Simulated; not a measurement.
# F6TiDy2K, revPBE: a self-consistent calculation at fixed positions

Program: an electronic-structure code (development build), plane waves with its own PAW datasets. The cell is a slab in vacuum. It was generated, and needn't be a real material.

## Input

Lengths are in Å, energies in eV and positions fractional. Keys for the starting density, mixing and convergence are left out.

```yaml
crystal:
  lattice:
    - [5.981195, 0.0, 0.0]
    - [-0.010615, -8.497755, 0.0]
    - [0.0, 0.0, 18.92421435]
  atoms:
    - { symbol: F, position: [0.608307, 0.621132, 0.537571] }
    - { symbol: F, position: [0.832463, 0.386344, 0.4753303] }
    - { symbol: F, position: [0.623546, 0.168559, 0.54816209] }
    - { symbol: F, position: [0.904604, 0.887626, 0.44915999] }
    - { symbol: F, position: [0.325687, 0.91045, 0.45543276] }
    - { symbol: F, position: [0.35879, 0.417092, 0.46488298] }
    - { symbol: Ti, position: [0.604043, 0.387251, 0.53959368], spin: 1.0 }
    - { symbol: Dy, position: [0.076664, 0.625713, 0.55084001], spin: 5.0 }
    - { symbol: Dy, position: [0.101155, 0.147876, 0.53830971], spin: 5.0 }
    - { symbol: K, position: [0.598761, 0.909294, 0.53879733] }
kpoints:
  mp_grid: { grid: [3, 2, 1], shift: [0.5, 0.0, 0.0] }
magnetization:
  spin_polarized: true
scf:
  occupations: { method: fermi_dirac, width: 0.0323 }
hamiltonian:
  pseudopotentials: { kind: paw }
  xc: revpbe
efield:
  axis: 3
  dipole_correction: true
  amplitude: -0.024
basis:
  ecutwfc: 420
```

## Result

- Free energy: -30134.5204 eV per cell, -3013.4520 eV per atom (its zero depends on the PAW datasets)
- Energy extrapolated to zero smearing: -30134.4974 eV per cell
- Valence electrons: 103
- k-points at the start of the run: 4
- Spin: collinear
- Total spin moment of the cell: about 8.0 μB

Electrons near each atom are the smooth valence density's integral over a sphere (radii in Å: F 0.96, Ti 1.40, Dy 1.40, K 1.40). The spheres may overlap, only waves up to 11 Å⁻¹ are summed, and the values aren't ionic charges. The spin moments are the program's own, from other spheres that don't overlap.

| Atom | Electrons | Spin moment, μB |
|---|---|---|
| F 1 | 6.70 | 0.00 |
| F 2 | 6.71 | -0.02 |
| F 3 | 6.75 | 0.01 |
| F 4 | 6.60 | 0.02 |
| F 5 | 6.62 | 0.00 |
| F 6 | 6.64 | -0.01 |
| Ti 7 | 11.53 | -0.65 |
| Dy 8 | 17.59 | 4.26 |
| Dy 9 | 17.59 | 4.29 |
| K 10 | 8.05 | 0.01 |

Long-wave Fourier components of the smooth valence density, as its integral over the cell times exp(-iG·r), in electrons:

| h k l | d, Å | Re | Im |
|---|---|---|---|
| 0 0 1 | 18.924 | -98.0 | 12.6 |
| 0 0 2 | 9.462 | 84.4 | -22.8 |
| 0 1 0 | 8.498 | -4.96 | -5.25 |
| 0 1 1 | 7.752 | 6.74 | 2.10 |
| 0 1 -1 | 7.752 | 2.86 | 8.70 |
| 0 1 2 | 6.322 | -8.01 | 0.07 |
| 0 1 -2 | 6.322 | -0.80 | -11.7 |
| 0 0 3 | 6.308 | -64.7 | 29.4 |
| 1 0 0 | 5.981 | 6.45 | -0.33 |
| 1 0 1 | 5.703 | -6.55 | 1.70 |
| 1 0 -1 | 5.703 | -5.16 | -1.42 |
| 0 1 3 | 5.065 | 8.72 | -0.89 |
| 0 1 -3 | 5.065 | -0.87 | 13.6 |
| 1 0 2 | 5.056 | 5.70 | -2.37 |

This state isn't known to be the ground state. An open f shell has many self-consistent states, and a run often ends in a higher one.
